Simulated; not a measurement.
# Bi2ZnTe4, r2SCAN: a self-consistent calculation at fixed positions

Program: an electronic-structure code (development build), plane waves with its own PAW datasets. The cell is a known structure type with other elements put in, then strained and with its atoms displaced. It was generated, and needn't be a real material.

## Input

Lengths are in Å, energies in eV and positions fractional. Keys for the starting density, mixing and convergence are left out.

```yaml
crystal:
  lattice:
    - [0.178386, 6.33622, 0.001603]
    - [6.11073, 0.178386, -0.111991]
    - [3.256513, 3.255701, -6.326762]
  atoms:
    - { symbol: Bi, position: [0.488922, 0.532366, 0.00245] }
    - { symbol: Bi, position: [0.749249, 0.258246, 0.496041] }
    - { symbol: Zn, position: [0.998192, 0.986236, 0.994821] }
    - { symbol: Te, position: [0.342331, 0.372419, 0.756508] }
    - { symbol: Te, position: [0.613688, 0.103254, 0.262583] }
    - { symbol: Te, position: [0.874424, 0.899345, 0.729612] }
    - { symbol: Te, position: [0.118172, 0.620659, 0.247882] }
kpoints:
  mp_grid: { grid: [3, 4, 3], shift: [0.0, 0.0, 0.0] }
magnetization:
  spin_polarized: false
scf:
  occupations: { method: fermi_dirac }
  lower_state_search: "off"
hamiltonian:
  pseudopotentials: { kind: paw }
  xc: r2scan
basis:
  ecutwfc: 500
```

## Result

- Free energy: -56124.2898 eV per cell, -8017.7557 eV per atom (its zero depends on the PAW datasets)
- Energy extrapolated to zero smearing: -56124.2786 eV per cell
- Valence electrons: 106
- k-points at the start of the run: 19
- Spin: not polarised

Electrons near each atom are the smooth valence density's integral over a sphere (radii in Å: Bi 1.40, Zn 1.40, Te 1.40). The spheres may overlap, only waves up to 11 Å⁻¹ are summed, and the values aren't ionic charges.

| Atom | Electrons |
|---|---|
| Bi 1 | 12.99 |
| Bi 2 | 13.09 |
| Zn 3 | 11.16 |
| Te 4 | 14.19 |
| Te 5 | 14.17 |
| Te 6 | 14.34 |
| Te 7 | 14.40 |

Long-wave Fourier components of the smooth valence density, as its integral over the cell times exp(-iG·r), in electrons:

| h k l | d, Å | Re | Im |
|---|---|---|---|
| 0 0 1 | 6.269 | 8.68 | -0.21 |
| 1 0 0 | 5.654 | 0.30 | 9.25 |
| 1 0 1 | 5.645 | -0.17 | -12.4 |
| 0 1 1 | 5.565 | -0.71 | 15.6 |
| 0 1 0 | 5.409 | 0.65 | -9.17 |
| 1 1 1 | 4.523 | 9.68 | 0.55 |
| 1 -1 0 | 4.271 | 8.95 | 6.21 |
| 1 1 2 | 3.713 | 32.5 | -44.1 |
| 1 1 0 | 3.625 | 24.0 | 42.2 |
| 1 -1 -1 | 3.575 | 30.2 | -41.0 |
| 0 1 2 | 3.507 | 1.95 | -6.23 |
| 1 0 -1 | 3.491 | -1.79 | -13.7 |
| 1 -1 1 | 3.487 | 23.5 | 44.5 |
| 1 0 2 | 3.484 | -0.58 | 7.26 |

This state isn't known to be the ground state.
